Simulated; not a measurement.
# B4Ir4Ca2, r2SCAN: a self-consistent calculation at fixed positions

Program: an electronic-structure code (development build), plane waves with its own PAW datasets. The cell is strained, with displaced atoms. It was generated, and needn't be a real material.

## Input

Lengths are in Å, energies in eV and positions fractional. Keys for the starting density, mixing and convergence are left out.

```yaml
crystal:
  lattice:
    - [0.020065, 4.674152, 2.897014]
    - [-0.00574, -4.636698, 2.83802]
    - [5.439528, -0.003775, -2.854444]
  atoms:
    - { symbol: B, position: [0.330012, 0.705247, 0.007994] }
    - { symbol: B, position: [0.642146, 0.325264, 0.973295] }
    - { symbol: B, position: [0.423748, 0.576541, 0.487518] }
    - { symbol: B, position: [0.058852, 0.934331, 0.514754] }
    - { symbol: Ir, position: [0.352403, 0.360269, 0.731603] }
    - { symbol: Ir, position: [0.637437, 0.625874, 0.264825] }
    - { symbol: Ir, position: [0.375465, 0.874685, 0.776189] }
    - { symbol: Ir, position: [0.123907, 0.66254, 0.244521] }
    - { symbol: Ca, position: [0.990369, 0.97977, 0.001086] }
    - { symbol: Ca, position: [0.730966, 0.233552, 0.512782] }
kpoints:
  mp_grid: { grid: [4, 4, 4], shift: [0.0, 0.0, 0.5] }
magnetization:
  spin_polarized: false
scf:
  occupations: { method: fermi_dirac, width: 0.1262 }
  lower_state_search: "off"
hamiltonian:
  pseudopotentials: { kind: paw }
  xc: r2scan
basis:
  ecutwfc: 500
```

## Result

- Free energy: -52070.9121 eV per cell, -5207.0912 eV per atom (its zero depends on the PAW datasets)
- Energy extrapolated to zero smearing: -52070.8735 eV per cell
- Valence electrons: 100
- k-points at the start of the run: 32
- Spin: not polarised

Electrons near each atom are the smooth valence density's integral over a sphere (radii in Å: B 1.15, Ir 1.40, Ca 1.40). The spheres may overlap, only waves up to 11 Å⁻¹ are summed, and the values aren't ionic charges.

| Atom | Electrons |
|---|---|
| B 1 | 3.37 |
| B 2 | 3.27 |
| B 3 | 3.10 |
| B 4 | 3.35 |
| Ir 5 | 16.58 |
| Ir 6 | 16.53 |
| Ir 7 | 16.60 |
| Ir 8 | 16.39 |
| Ca 9 | 8.51 |
| Ca 10 | 8.49 |

Long-wave Fourier components of the smooth valence density, as the integral over the cell of the density times exp(-iG·r), in electrons:

| h k l | d, Å | Re | Im |
|---|---|---|---|
| 0 0 1 | 5.447 | -0.13 | 0.64 |
| 1 -1 0 | 4.655 | 0.66 | -4.37 |
| 1 0 0 | 4.489 | -12.3 | -13.4 |
| 1 0 -1 | 4.465 | -13.2 | 11.0 |
| 0 1 0 | 4.436 | -8.68 | 15.4 |
| 0 1 -1 | 4.432 | -14.4 | -8.33 |
| 1 -1 1 | 3.548 | -0.01 | -1.69 |
| 1 -1 -1 | 3.529 | 7.37 | -0.15 |
| 1 0 1 | 2.929 | 19.4 | -18.6 |
| 1 0 -2 | 2.910 | 15.9 | 21.2 |
| 0 1 1 | 2.909 | 22.7 | 19.3 |
| 0 1 -2 | 2.906 | 21.4 | -19.6 |
| 1 1 -1 | 2.867 | 0.55 | 1.37 |
| 0 0 2 | 2.723 | -20.1 | 1.32 |

This state isn't known to be the ground state.
